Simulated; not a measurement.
# PbGeS4Ca2, a composed functional: a self-consistent calculation at fixed positions

Program: an electronic-structure code (development build), plane waves with its own PAW datasets. The cell is a known structure type with other elements put in, at an estimated volume. It was generated, and needn't be a real material.

## Input

Lengths are in Å, energies in eV and positions fractional. Keys for the starting density, mixing and convergence are left out.

```yaml
crystal:
  lattice:
    - [-3.424155, 3.424155, 4.074032]
    - [3.424155, -3.424155, 4.074032]
    - [3.424155, 3.424155, -4.074032]
  atoms:
    - { symbol: Pb, position: [0.0, 0.0, 0.0] }
    - { symbol: Ge, position: [0.5, 0.5, 0.0] }
    - { symbol: S, position: [0.4654, 0.4654, 0.606] }
    - { symbol: S, position: [0.5346, 0.1406, 0.0] }
    - { symbol: S, position: [0.8594, 0.8594, 0.394] }
    - { symbol: S, position: [0.1406, 0.5346, 0.0] }
    - { symbol: Ca, position: [0.75, 0.25, 0.5] }
    - { symbol: Ca, position: [0.25, 0.75, 0.5] }
kpoints:
  mp_grid: { grid: [4, 4, 4], shift: [0.5, 0.5, 0.5] }
magnetization:
  spin_polarized: false
scf:
  occupations: { method: fermi_dirac }
  lower_state_search: "off"
hamiltonian:
  pseudopotentials: { kind: paw }
  xc: { exchange: b88, correlation: lyp }
basis:
  ecutwfc: 420
```

## Result

- Free energy: -23518.6536 eV per cell, -2939.8317 eV per atom (its zero depends on the PAW datasets)
- Energy extrapolated to zero smearing: -23518.5962 eV per cell
- Valence electrons: 72
- k-points at the start of the run: 11
- Spin: not polarised

Electrons near each atom are the smooth valence density's integral over a sphere (radii in Å: Pb 1.40, Ge 1.40, S 1.32, Ca 1.40). The spheres may overlap, only waves up to 11 Å⁻¹ are summed, and the values aren't ionic charges.

| Atom | Electrons |
|---|---|
| Pb 1 | 11.84 |
| Ge 2 | 13.11 |
| S 3 | 5.44 |
| S 4 | 5.44 |
| S 5 | 5.44 |
| S 6 | 5.44 |
| Ca 7 | 8.65 |
| Ca 8 | 8.65 |

Long-wave Fourier components of the smooth valence density, as its integral over the cell times exp(-iG·r), in electrons:

| h k l | d, Å | Re | Im |
|---|---|---|---|
| 0 1 0 | 5.242 | -4.23 | 0.00 |
| 0 1 -1 | 5.242 | -4.23 | 0.00 |
| 1 0 0 | 5.242 | -4.23 | 0.00 |
| 1 0 -1 | 5.242 | -4.23 | 0.00 |
| 0 0 1 | 4.843 | 9.14 | 0.00 |
| 1 -1 0 | 4.843 | 9.14 | 0.00 |
| 1 1 -1 | 4.074 | -0.66 | 0.00 |
| 1 -1 -1 | 3.424 | 20.7 | 0.00 |
| 1 -1 1 | 3.424 | 20.7 | 0.00 |
| 0 2 -1 | 3.118 | 28.8 | -9.23 |
| 1 1 0 | 3.118 | 28.8 | 9.23 |
| 1 1 -2 | 3.118 | 28.8 | 9.23 |
| 2 0 -1 | 3.118 | 28.8 | -9.23 |
| 2 -1 -1 | 2.867 | -0.91 | 4.98 |

This state isn't known to be the ground state.
